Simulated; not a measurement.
# TeCd, PBE: a self-consistent calculation at fixed positions

Program: an electronic-structure code (development build), plane waves with its own PAW datasets. The cell is strained, with displaced atoms. It was generated, and needn't be a real material.

## Input

Lengths are in Å, energies in eV and positions fractional. Keys for the starting density, mixing and convergence are left out.

```yaml
crystal:
  lattice:
    - [0.025467, 3.13481, 3.115488]
    - [3.129926, 0.0212, 3.119756]
    - [3.144209, 3.153361, 0.006916]
  atoms:
    - { symbol: Te, position: [0.248005, 0.25451, 0.241726] }
    - { symbol: Cd, position: [0.947875, 0.037963, 0.022711] }
kpoints:
  mp_grid: { grid: [5, 5, 5], shift: [0.5, 0.0, 0.5] }
magnetization:
  spin_polarized: false
scf:
  occupations: { method: fermi_dirac }
  lower_state_search: "off"
hamiltonian:
  pseudopotentials: { kind: paw }
  xc: pbe
basis:
  ecutwfc: 420
```

## Result

- Free energy: -15234.8791 eV per cell, -7617.4395 eV per atom (its zero depends on the PAW datasets)
- Energy extrapolated to zero smearing: -15234.8791 eV per cell
- Valence electrons: 36
- k-points at the start of the run: 63
- Spin: not polarised

Electrons near each atom are the smooth valence density's integral over a sphere (radii in Å: Te 1.40, Cd 1.40). The spheres may overlap, only waves up to 11 Å⁻¹ are summed, and the values aren't ionic charges.

| Atom | Electrons |
|---|---|
| Te 1 | 14.30 |
| Cd 2 | 18.91 |

Long-wave Fourier components of the smooth valence density, as its integral over the cell times exp(-iG·r), in electrons:

| h k l | d, Å | Re | Im |
|---|---|---|---|
| 1 1 1 | 3.628 | 14.6 | 10.1 |
| 0 0 1 | 3.617 | 15.4 | -13.0 |
| 0 1 0 | 3.595 | 14.2 | -14.4 |
| 1 0 0 | 3.589 | 14.3 | -6.05 |
| 1 0 1 | 3.133 | 3.84 | 1.91 |
| 0 1 1 | 3.124 | 3.07 | -5.37 |
| 1 1 0 | 3.114 | 4.01 | 1.38 |
| 1 1 2 | 2.227 | 17.1 | -1.45 |
| 2 1 1 | 2.210 | 16.7 | 3.14 |
| 1 2 1 | 2.209 | 16.7 | -2.95 |
| 0 1 -1 | 2.208 | 17.1 | -1.54 |
| 1 0 -1 | 2.202 | 15.9 | 4.44 |
| 1 -1 0 | 2.198 | 15.4 | 5.83 |
| 2 1 2 | 1.895 | 9.06 | -4.36 |

This state isn't known to be the ground state.
